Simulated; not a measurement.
# Ni2Be2, PBE: a self-consistent calculation at fixed positions

Program: an electronic-structure code (development build), plane waves with its own PAW datasets. The cell is a known structure type with other elements put in, at an estimated volume. It was generated, and needn't be a real material.

## Input

Lengths are in Å, energies in eV and positions fractional. Keys for the starting density, mixing and convergence are left out.

```yaml
crystal:
  lattice:
    - [0.0, 2.185381, 2.185381]
    - [2.185381, 0.0, 2.185381]
    - [4.370762, 4.370762, 0.0]
  atoms:
    - { symbol: Ni, position: [0.0, 0.0, 0.0] }
    - { symbol: Ni, position: [0.0, 0.0, 0.5] }
    - { symbol: Be, position: [0.25, 0.25, 0.125] }
    - { symbol: Be, position: [0.25, 0.25, 0.625] }
kpoints:
  mp_grid: { grid: [7, 7, 4], shift: [0.5, 0.5, 0.5] }
magnetization:
  spin_polarized: false
scf:
  occupations: { method: fermi_dirac }
hamiltonian:
  pseudopotentials: { kind: paw }
  xc: pbe
basis:
  ecutwfc: 420
```

## Result

- Free energy: -11860.7741 eV per cell, -2965.1935 eV per atom (its zero depends on the PAW datasets)
- Energy extrapolated to zero smearing: -11860.7610 eV per cell
- Valence electrons: 40
- k-points at the start of the run: 56
- Spin: not polarised

Electrons near each atom are the smooth valence density's integral over a sphere (radii in Å: Ni 1.38, Be 1.31). The spheres may overlap, only waves up to 11 Å⁻¹ are summed, and the values aren't ionic charges.

| Atom | Electrons |
|---|---|
| Ni 1 | 18.02 |
| Ni 2 | 18.02 |
| Be 3 | 3.48 |
| Be 4 | 3.48 |

Long-wave Fourier components of the smooth valence density, as its integral over the cell times exp(-iG·r), in electrons:

| h k l | d, Å | Re | Im |
|---|---|---|---|
| 0 0 2 | 2.523 | 24.7 | -0.72 |
| 0 1 0 | 2.523 | 24.7 | -0.72 |
| 1 0 0 | 2.523 | 24.7 | -0.72 |
| 1 1 2 | 2.523 | 24.7 | 0.73 |
| 0 1 2 | 2.185 | 22.1 | 0.00 |
| 1 0 2 | 2.185 | 22.1 | 0.00 |
| 1 1 0 | 2.185 | 22.2 | 0.00 |
| 0 1 -2 | 1.545 | 16.2 | 0.00 |
| 1 0 -2 | 1.545 | 16.2 | 0.00 |
| 1 1 4 | 1.545 | 16.2 | 0.00 |
| 1 2 2 | 1.545 | 16.2 | 0.00 |
| 1 -1 0 | 1.545 | 16.2 | 0.00 |
| 2 1 2 | 1.545 | 16.2 | 0.00 |
| 0 1 4 | 1.318 | 13.1 | -0.21 |

This state isn't known to be the ground state.
